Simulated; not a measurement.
# ZnPtC6N6, a composed functional: a self-consistent calculation at fixed positions

Program: an electronic-structure code (development build), plane waves with its own PAW datasets. The cell matches entry 4100929 of the Crystallography Open Database, at 1.000 times its volume per atom.

## Input

Lengths are in Å, energies in eV and positions fractional. Keys for the starting density, mixing and convergence are left out.

```yaml
crystal:
  lattice:
    - [0.0, 5.2617, 5.2617]
    - [5.2617, 0.0, 5.2617]
    - [5.2617, 5.2617, 0.0]
  atoms:
    - { symbol: Zn, position: [0.5, 0.5, 0.5] }
    - { symbol: Pt, position: [0.0, 0.0, 0.0] }
    - { symbol: C, position: [0.1936, 0.1936, 0.8064] }
    - { symbol: C, position: [0.8064, 0.8064, 0.1936] }
    - { symbol: C, position: [0.8064, 0.1936, 0.1936] }
    - { symbol: C, position: [0.1936, 0.8064, 0.8064] }
    - { symbol: C, position: [0.1936, 0.8064, 0.1936] }
    - { symbol: C, position: [0.8064, 0.1936, 0.8064] }
    - { symbol: "N", position: [0.2966, 0.2966, 0.7034] }
    - { symbol: "N", position: [0.7034, 0.7034, 0.2966] }
    - { symbol: "N", position: [0.7034, 0.2966, 0.2966] }
    - { symbol: "N", position: [0.2966, 0.7034, 0.7034] }
    - { symbol: "N", position: [0.2966, 0.7034, 0.2966] }
    - { symbol: "N", position: [0.7034, 0.2966, 0.7034] }
kpoints:
  mp_grid: { grid: [3, 3, 3], shift: [0.0, 0.0, 0.0] }
magnetization:
  spin_polarized: false
scf:
  occupations: { method: fermi_dirac }
  lower_state_search: "off"
hamiltonian:
  pseudopotentials: { kind: paw }
  xc: { exchange: r2scan, correlation: pbe }
basis:
  ecutwfc: 500
```

## Result

- Free energy: -19673.3935 eV per cell, -1405.2424 eV per atom (its zero depends on the PAW datasets)
- Energy extrapolated to zero smearing: -19673.3935 eV per cell
- Valence electrons: 84
- k-points at the start of the run: 4
- Spin: not polarised

Electrons near each atom are the smooth valence density's integral over a sphere (radii in Å: Zn 1.40, Pt 1.40, C 1.06, N 1.02). The spheres may overlap, only waves up to 11 Å⁻¹ are summed, and the values aren't ionic charges.

| Atom | Electrons |
|---|---|
| Zn 1 | 11.37 |
| Pt 2 | 17.65 |
| C 3 | 4.98 |
| C 4 | 4.98 |
| C 5 | 4.98 |
| C 6 | 4.98 |
| C 7 | 4.98 |
| C 8 | 4.98 |
| N 9 | 5.55 |
| N 10 | 5.55 |
| N 11 | 5.55 |
| N 12 | 5.55 |
| N 13 | 5.55 |
| N 14 | 5.55 |

Long-wave Fourier components of the smooth valence density, as its integral over the cell times exp(-iG·r), in electrons:

| h k l | d, Å | Re | Im |
|---|---|---|---|
| 0 0 1 | 6.076 | 4.02 | 0.00 |
| 0 1 0 | 6.076 | 4.02 | 0.00 |
| 1 0 0 | 6.076 | 4.02 | 0.00 |
| 1 1 1 | 6.076 | 4.02 | 0.00 |
| 0 1 1 | 5.262 | 43.7 | 0.00 |
| 1 0 1 | 5.262 | 43.7 | 0.00 |
| 1 1 0 | 5.262 | 43.7 | 0.00 |
| 0 1 -1 | 3.721 | 13.9 | 0.00 |
| 1 0 -1 | 3.721 | 13.9 | 0.00 |
| 1 1 2 | 3.721 | 13.9 | 0.00 |
| 1 2 1 | 3.721 | 13.9 | 0.00 |
| 1 -1 0 | 3.721 | 13.9 | 0.00 |
| 2 1 1 | 3.721 | 13.9 | 0.00 |
| 0 1 2 | 3.173 | 3.17 | 0.00 |

This state isn't known to be the ground state.
